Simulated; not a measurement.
# As3Tb, a composed functional: a self-consistent calculation at fixed positions

Program: an electronic-structure code (development build), plane waves with its own PAW datasets. The cell is a known structure type with other elements put in, at an estimated volume. It was generated, and needn't be a real material.

## Input

Lengths are in Å, energies in eV and positions fractional. Keys for the starting density, mixing and convergence are left out.

```yaml
crystal:
  lattice:
    - [4.36405, 0.0, 0.0]
    - [0.0, 4.36405, 0.0]
    - [0.0, 0.0, 4.36405]
  atoms:
    - { symbol: As, position: [0.0, 0.5, 0.5] }
    - { symbol: As, position: [0.5, 0.0, 0.5] }
    - { symbol: As, position: [0.5, 0.5, 0.0] }
    - { symbol: Tb, position: [0.0, 0.0, 0.0] }
kpoints:
  mp_grid: { grid: [4, 4, 4], shift: [0.0, 0.0, 0.0] }
magnetization:
  spin_polarized: false
scf:
  occupations: { method: fermi_dirac }
  lower_state_search: standard
hamiltonian:
  pseudopotentials: { kind: paw }
  xc: { exchange: r2scan, correlation: pbe }
basis:
  ecutwfc: 500
```

## Result

- Free energy: -24544.4127 eV per cell, -6136.1032 eV per atom (its zero depends on the PAW datasets)
- Energy extrapolated to zero smearing: -24544.3464 eV per cell
- Valence electrons: 64
- k-points at the start of the run: 36 (the crystal's symmetry wasn't imposed)
- Spin: not polarised

Electrons near each atom are the smooth valence density's integral over a sphere (radii in Å: As 1.40, Tb 1.40). The spheres may overlap, only waves up to 11 Å⁻¹ are summed, and the values aren't ionic charges.

| Atom | Electrons |
|---|---|
| As 1 | 13.92 |
| As 2 | 13.92 |
| As 3 | 13.92 |
| Tb 4 | 16.78 |

Long-wave Fourier components of the smooth valence density, as its integral over the cell times exp(-iG·r), in electrons:

| h k l | d, Å | Re | Im |
|---|---|---|---|
| 0 0 1 | 4.364 | 2.36 | 0.00 |
| 0 1 0 | 4.364 | 2.36 | 0.00 |
| 1 0 0 | 4.364 | 2.36 | 0.00 |
| 0 1 1 | 3.086 | 1.51 | 0.00 |
| 0 1 -1 | 3.086 | 1.51 | 0.00 |
| 1 0 1 | 3.086 | 1.51 | 0.00 |
| 1 0 -1 | 3.086 | 1.51 | 0.00 |
| 1 1 0 | 3.086 | 1.51 | 0.00 |
| 1 -1 0 | 3.086 | 1.51 | 0.00 |
| 1 1 1 | 2.520 | 36.4 | 0.00 |
| 1 1 -1 | 2.520 | 36.4 | 0.00 |
| 1 -1 1 | 2.520 | 36.4 | 0.00 |
| 1 -1 -1 | 2.520 | 36.4 | 0.00 |
| 0 0 2 | 2.182 | 31.8 | 0.00 |

This state isn't known to be the ground state.
